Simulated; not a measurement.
# Rh2Al4CaLi, r2SCAN: a self-consistent calculation at fixed positions

Program: an electronic-structure code (development build), plane waves with its own PAW datasets. The cell is a crystal's, with a point defect. It was generated, and needn't be a real material.

## Input

Lengths are in Å, energies in eV and positions fractional. Keys for the starting density, mixing and convergence are left out.

```yaml
crystal:
  lattice:
    - [-3.07111, 6.158286, 3.063599]
    - [3.103772, -0.050709, 3.197679]
    - [3.013183, 3.030239, 0.039881]
  atoms:
    - { symbol: Rh, position: [0.239557, 0.765696, 0.492886] }
    - { symbol: Rh, position: [0.751019, 0.263331, 0.495628] }
    - { symbol: Al, position: [0.1212, 0.38234, 0.253996] }
    - { symbol: Al, position: [0.631267, 0.843592, 0.272541] }
    - { symbol: Al, position: [0.396681, 0.133634, 0.717049] }
    - { symbol: Al, position: [0.876517, 0.612217, 0.79158] }
    - { symbol: Ca, position: [0.008435, 0.977296, 0.989411] }
    - { symbol: Li, position: [0.496918, 0.480302, 0.022751] }
kpoints:
  mp_grid: { grid: [3, 5, 5], shift: [0.5, 0.0, 0.0] }
magnetization:
  spin_polarized: false
scf:
  occupations: { method: methfessel_paxton, width: 0.2079 }
  lower_state_search: "off"
hamiltonian:
  pseudopotentials: { kind: paw }
  xc: r2scan
basis:
  ecutwfc: 500
```

## Result

- Free energy: -17022.3585 eV per cell, -2127.7948 eV per atom (its zero depends on the PAW datasets)
- Energy extrapolated to zero smearing: -17022.3569 eV per cell
- Valence electrons: 59
- k-points at the start of the run: 38
- Spin: not polarised

Electrons near each atom are the smooth valence density's integral over a sphere (radii in Å: Rh 1.40, Al 1.40, Ca 1.40, Li 1.40). The spheres may overlap, only waves up to 11 Å⁻¹ are summed, and the values aren't ionic charges.

| Atom | Electrons |
|---|---|
| Rh 1 | 16.44 |
| Rh 2 | 16.52 |
| Al 3 | 2.33 |
| Al 4 | 2.19 |
| Al 5 | 2.18 |
| Al 6 | 2.38 |
| Ca 7 | 9.08 |
| Li 8 | 3.03 |

Long-wave Fourier components of the smooth valence density, as its integral over the cell times exp(-iG·r), in electrons:

| h k l | d, Å | Re | Im |
|---|---|---|---|
| 1 0 0 | 7.083 | 7.19 | -0.17 |
| 0 1 0 | 3.825 | 4.47 | 0.75 |
| 0 1 1 | 3.695 | 4.26 | 1.77 |
| 1 0 1 | 3.677 | 3.82 | 0.37 |
| 1 -1 0 | 3.644 | -16.1 | -4.57 |
| 1 1 1 | 3.564 | -16.1 | 1.66 |
| 2 0 0 | 3.542 | -15.5 | -2.10 |
| 0 0 1 | 3.504 | -15.9 | -0.81 |
| 1 1 0 | 3.143 | 27.7 | -0.58 |
| 2 0 1 | 3.067 | 27.2 | 2.01 |
| 1 -1 -1 | 3.048 | 27.0 | 0.52 |
| 2 -1 0 | 2.862 | 1.74 | -1.28 |
| 2 1 1 | 2.839 | 1.98 | 0.47 |
| 1 0 -1 | 2.786 | 3.03 | -0.78 |

This state isn't known to be the ground state.
